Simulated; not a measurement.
# WSr2O6Co, PBE: a self-consistent calculation at fixed positions

Program: an electronic-structure code (development build), plane waves with its own PAW datasets. The cell matches entry 1541622 of the Crystallography Open Database, at 0.997 times its volume per atom.

## Input

Lengths are in Å, energies in eV and positions fractional. Keys for the starting density, mixing and convergence are left out.

```yaml
crystal:
  lattice:
    - [0.0, 3.947612, 3.947612]
    - [3.947612, 0.0, 3.947612]
    - [3.947612, 3.947612, 0.0]
  atoms:
    - { symbol: W, position: [0.0, 0.0, 0.0] }
    - { symbol: Sr, position: [0.25, 0.25, 0.25] }
    - { symbol: Sr, position: [0.75, 0.75, 0.75] }
    - { symbol: O, position: [0.75, 0.25, 0.25] }
    - { symbol: O, position: [0.25, 0.75, 0.25] }
    - { symbol: O, position: [0.25, 0.75, 0.75] }
    - { symbol: O, position: [0.75, 0.25, 0.75] }
    - { symbol: O, position: [0.25, 0.25, 0.75] }
    - { symbol: O, position: [0.75, 0.75, 0.25] }
    - { symbol: Co, position: [0.5, 0.5, 0.5] }
kpoints:
  mp_grid: { grid: [4, 4, 4], shift: [0.0, 0.0, 0.0] }
magnetization:
  spin_polarized: false
scf:
  occupations: { method: fermi_dirac }
  lower_state_search: "off"
hamiltonian:
  pseudopotentials: { kind: paw }
  xc: pbe
basis:
  ecutwfc: 420
```

## Result

- Free energy: -26011.7007 eV per cell, -2601.1701 eV per atom (its zero depends on the PAW datasets)
- Energy extrapolated to zero smearing: -26011.6372 eV per cell
- Valence electrons: 87
- k-points at the start of the run: 8
- Spin: not polarised

Electrons near each atom are the smooth valence density's integral over a sphere (radii in Å: W 1.40, Sr 1.40, O 0.95, Co 1.39). The spheres may overlap, only waves up to 11 Å⁻¹ are summed, and the values aren't ionic charges.

| Atom | Electrons |
|---|---|
| W 1 | 13.12 |
| Sr 2 | 8.02 |
| Sr 3 | 8.02 |
| O 4 | 5.72 |
| O 5 | 5.72 |
| O 6 | 5.72 |
| O 7 | 5.72 |
| O 8 | 5.72 |
| O 9 | 5.72 |
| Co 10 | 17.30 |

Long-wave Fourier components of the smooth valence density, as its integral over the cell times exp(-iG·r), in electrons:

| h k l | d, Å | Re | Im |
|---|---|---|---|
| 0 0 1 | 4.558 | -4.55 | 0.00 |
| 0 1 0 | 4.558 | -4.55 | 0.00 |
| 1 0 0 | 4.558 | -4.55 | 0.00 |
| 1 1 1 | 4.558 | -4.55 | 0.00 |
| 0 1 1 | 3.948 | 21.2 | 0.00 |
| 1 0 1 | 3.948 | 21.2 | 0.00 |
| 1 1 0 | 3.948 | 21.2 | 0.00 |
| 0 1 -1 | 2.791 | 18.5 | 0.00 |
| 1 0 -1 | 2.791 | 18.5 | 0.00 |
| 1 1 2 | 2.791 | 18.5 | 0.00 |
| 1 2 1 | 2.791 | 18.5 | 0.00 |
| 1 -1 0 | 2.791 | 18.5 | 0.00 |
| 2 1 1 | 2.791 | 18.5 | 0.00 |
| 0 1 2 | 2.381 | -5.67 | 0.00 |

This state isn't known to be the ground state.
